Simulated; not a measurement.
# Ga4Os2, a composed functional: a self-consistent calculation at fixed positions

Program: an electronic-structure code (development build), plane waves with its own PAW datasets. The cell is a known structure type with other elements put in, at an estimated volume. It was generated, and needn't be a real material.

## Input

Lengths are in Å, energies in eV and positions fractional. Keys for the starting density, mixing and convergence are left out.

```yaml
crystal:
  lattice:
    - [0.0, 0.0, 4.875791]
    - [2.993754, -2.993754, 2.437895]
    - [2.993754, 2.993754, -2.437895]
  atoms:
    - { symbol: Ga, position: [0.66112, 0.5, 0.82224] }
    - { symbol: Ga, position: [0.16112, 0.17776, 0.5] }
    - { symbol: Ga, position: [0.33888, 0.5, 0.17776] }
    - { symbol: Ga, position: [0.83888, 0.82224, 0.5] }
    - { symbol: Os, position: [0.25, 0.0, 0.0] }
    - { symbol: Os, position: [0.75, 0.0, 0.0] }
kpoints:
  mp_grid: { grid: [3, 3, 3], shift: [0, 0, 0] }
magnetization:
  spin_polarized: false
scf:
  occupations: { method: fermi_dirac }
hamiltonian:
  pseudopotentials: { kind: paw }
  xc:
    exchange: pbe
    correlation: pbe
    exx: { coeff: 0.323, omega: 0.223 }
basis:
  ecutwfc: 420
```

## Result

The hybrid ran on the mesh above. Its free energy and density were then corrected to a 5×4×4 mesh, by adding the change that a PBE run showed between the two meshes.

- Free energy: -37906.9067 eV per cell, -6317.8178 eV per atom (its zero depends on the PAW datasets)
- Valence electrons: 84
- k-points at the start of the run: 6
- Spin: not polarised

Electrons near each atom are the smooth valence density's integral over a sphere (radii in Å: Ga 1.40, Os 1.40). The spheres may overlap, only waves up to 11 Å⁻¹ are summed, and the values aren't ionic charges.

| Atom | Electrons |
|---|---|
| Ga 1 | 12.39 |
| Ga 2 | 12.39 |
| Ga 3 | 12.39 |
| Ga 4 | 12.39 |
| Os 5 | 15.65 |
| Os 6 | 15.65 |

Long-wave Fourier components of the smooth valence density, as its integral over the cell times exp(-iG·r), in electrons:

| h k l | d, Å | Re | Im |
|---|---|---|---|
| 0 0 1 | 4.234 | 11.9 | 0.00 |
| 0 1 0 | 4.234 | 11.9 | 0.00 |
| 0 1 1 | 2.994 | 2.28 | 0.00 |
| 0 1 -1 | 2.994 | 2.28 | 0.00 |
| 2 1 -1 | 2.438 | 17.9 | 0.00 |
| 1 0 -2 | 2.347 | 23.8 | 0.00 |
| 1 1 -2 | 2.347 | -23.8 | 0.00 |
| 1 0 1 | 2.347 | -23.8 | 0.00 |
| 1 1 1 | 2.347 | 23.8 | 0.00 |
| 1 2 0 | 2.347 | -23.8 | 0.00 |
| 1 2 -1 | 2.347 | 23.8 | 0.00 |
| 1 -1 -1 | 2.347 | -23.8 | 0.00 |
| 1 -1 0 | 2.347 | 23.8 | 0.00 |
| 0 0 2 | 2.117 | 16.6 | 0.00 |

This state isn't known to be the ground state.
